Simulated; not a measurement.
# PbOs3O, a composed functional +U: a self-consistent calculation at fixed positions

Program: an electronic-structure code (development build), plane waves with its own PAW datasets. The cell is a known structure type with other elements put in, at an estimated volume. It was generated, and needn't be a real material.

## Input

Lengths are in Å, energies in eV and positions fractional. Keys for the starting density, mixing and convergence are left out.

```yaml
crystal:
  lattice:
    - [4.2355, 0.0, 0.0]
    - [0.0, 4.2355, 0.0]
    - [0.0, 0.0, 4.2355]
  atoms:
    - { symbol: Pb, position: [0.5, 0.5, 0.5] }
    - { symbol: Os, position: [0.5, 0.0, 0.0] }
    - { symbol: Os, position: [0.0, 0.5, 0.0] }
    - { symbol: Os, position: [0.0, 0.0, 0.5] }
    - { symbol: O, position: [0.0, 0.0, 0.0] }
kpoints:
  mp_grid: { grid: [4, 4, 4], shift: [0.5, 0.5, 0.5] }
magnetization:
  spin_polarized: false
scf:
  occupations: { method: gaussian, width: 0.0846 }
  lower_state_search: "off"
hamiltonian:
  pseudopotentials: { kind: paw }
  xc: { exchange: { slater: 0.25, rpbe: 0.75 }, correlation: pbesol }
  hubbard:
    projectors: all-electron-ortho-atomic
    sites: [{ species: Os, l: d, u_eff: 1.85 }]
basis:
  ecutwfc: 420
```

## Result

- Free energy: -46347.4914 eV per cell, -9269.4983 eV per atom (its zero depends on the PAW datasets)
- Energy extrapolated to zero smearing: -46347.4820 eV per cell
- Valence electrons: 68
- k-points at the start of the run: 4
- Spin: not polarised

Electrons near each atom are the smooth valence density's integral over a sphere (radii in Å: Pb 1.40, Os 1.40, O 0.95). The spheres may overlap, only waves up to 11 Å⁻¹ are summed, and the values aren't ionic charges.

| Atom | Electrons |
|---|---|
| Pb 1 | 12.13 |
| Os 2 | 14.84 |
| Os 3 | 14.84 |
| Os 4 | 14.84 |
| O 5 | 5.81 |

Eigenvalues of the Hubbard occupation matrices (for one spin):

- Os 2 5d: 0.40 0.75 0.75 0.77 0.87
- Os 3 5d: 0.40 0.75 0.75 0.77 0.87
- Os 4 5d: 0.40 0.75 0.75 0.77 0.87

Long-wave Fourier components of the smooth valence density, as its integral over the cell times exp(-iG·r), in electrons:

| h k l | d, Å | Re | Im |
|---|---|---|---|
| 0 0 1 | 4.236 | 6.79 | 0.00 |
| 0 1 0 | 4.236 | 6.79 | 0.00 |
| 1 0 0 | 4.236 | 6.79 | 0.00 |
| 0 1 1 | 2.995 | 2.43 | 0.00 |
| 0 1 -1 | 2.995 | 2.43 | 0.00 |
| 1 0 1 | 2.995 | 2.43 | 0.00 |
| 1 0 -1 | 2.995 | 2.43 | 0.00 |
| 1 1 0 | 2.995 | 2.43 | 0.00 |
| 1 -1 0 | 2.995 | 2.43 | 0.00 |
| 1 1 1 | 2.445 | -23.5 | 0.00 |
| 1 1 -1 | 2.445 | -23.5 | 0.00 |
| 1 -1 1 | 2.445 | -23.5 | 0.00 |
| 1 -1 -1 | 2.445 | -23.5 | 0.00 |
| 0 0 2 | 2.118 | 24.8 | 0.00 |

This state isn't known to be the ground state.
